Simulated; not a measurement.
# Ta2O7Ag2SnCa3, r2SCAN: a self-consistent calculation at fixed positions

Program: an electronic-structure code (development build), plane waves with its own PAW datasets. The cell is a stack of two films. It was generated, and needn't be a real material.

## Input

Lengths are in Å, energies in eV and positions fractional. Keys for the starting density, mixing and convergence are left out.

```yaml
crystal:
  lattice:
    - [5.150405, -0.00733, -0.01279]
    - [0.007364, -5.176446, 0.00971]
    - [-0.022854, -0.017271, 9.267908]
  atoms:
    - { symbol: Ta, position: [0.85416, 0.942188, 0.13197] }
    - { symbol: Ta, position: [0.350831, 0.450499, 0.134554] }
    - { symbol: O, position: [0.404194, 0.443156, 0.381893] }
    - { symbol: O, position: [0.077767, 0.673196, 0.157771] }
    - { symbol: O, position: [0.587203, 0.725862, 0.106672] }
    - { symbol: O, position: [0.622732, 0.226539, 0.100746] }
    - { symbol: O, position: [0.797109, 0.947577, 0.380096] }
    - { symbol: O, position: [0.133175, 0.175196, 0.158186] }
    - { symbol: Ag, position: [0.854755, 0.443464, 0.375168] }
    - { symbol: Ag, position: [0.346335, 0.943069, 0.374483] }
    - { symbol: Sn, position: [0.103829, 0.738305, 0.843629] }
    - { symbol: Ca, position: [0.102992, 0.243187, 0.61945] }
    - { symbol: Ca, position: [0.599674, 0.254035, 0.845041] }
    - { symbol: Ca, position: [0.596668, 0.744383, 0.618914] }
    - { symbol: O, position: [0.60239, 0.252059, 0.619714] }
kpoints:
  mp_grid: { grid: [4, 4, 2], shift: [0.0, 0.5, 0.5] }
magnetization:
  spin_polarized: false
scf:
  occupations: { method: cold, width: 0.084 }
  lower_state_search: "off"
hamiltonian:
  pseudopotentials: { kind: paw }
  xc: r2scan
basis:
  ecutwfc: 500
```

## Result

- Free energy: -50585.8029 eV per cell, -3372.3869 eV per atom (its zero depends on the PAW datasets)
- Energy extrapolated to zero smearing: -50585.8029 eV per cell
- Valence electrons: 150
- k-points at the start of the run: 16
- Spin: not polarised

Electrons near each atom are the smooth valence density's integral over a sphere (radii in Å: Ta 1.40, O 0.95, Ag 1.40, Sn 1.40, Ca 1.40). The spheres may overlap, only waves up to 11 Å⁻¹ are summed, and the values aren't ionic charges.

| Atom | Electrons |
|---|---|
| Ta 1 | 12.37 |
| Ta 2 | 12.38 |
| O 3 | 5.52 |
| O 4 | 6.00 |
| O 5 | 5.97 |
| O 6 | 5.96 |
| O 7 | 5.53 |
| O 8 | 5.95 |
| Ag 9 | 17.90 |
| Ag 10 | 17.91 |
| Sn 11 | 12.31 |
| Ca 12 | 8.41 |
| Ca 13 | 8.65 |
| Ca 14 | 8.43 |
| O 15 | 5.63 |

Long-wave Fourier components of the smooth valence density, as its integral over the cell times exp(-iG·r), in electrons:

| h k l | d, Å | Re | Im |
|---|---|---|---|
| 0 0 1 | 9.268 | -7.93 | -33.0 |
| 0 1 0 | 5.176 | -1.28 | -1.56 |
| 1 0 0 | 5.150 | -4.06 | 2.28 |
| 0 0 2 | 4.634 | -8.09 | 0.68 |
| 0 1 1 | 4.527 | 0.65 | 5.52 |
| 0 1 -1 | 4.512 | -1.69 | 6.82 |
| 1 0 -1 | 4.511 | 5.17 | -1.80 |
| 1 0 1 | 4.492 | 3.74 | -4.30 |
| 1 1 0 | 3.656 | 3.93 | 2.69 |
| 1 -1 0 | 3.646 | -8.24 | -9.01 |
| 0 1 2 | 3.459 | -6.66 | -2.45 |
| 1 0 -2 | 3.453 | -9.73 | 0.88 |
| 0 1 -2 | 3.446 | 7.55 | -1.38 |
| 1 0 2 | 3.436 | -3.08 | 9.88 |

This state isn't known to be the ground state.
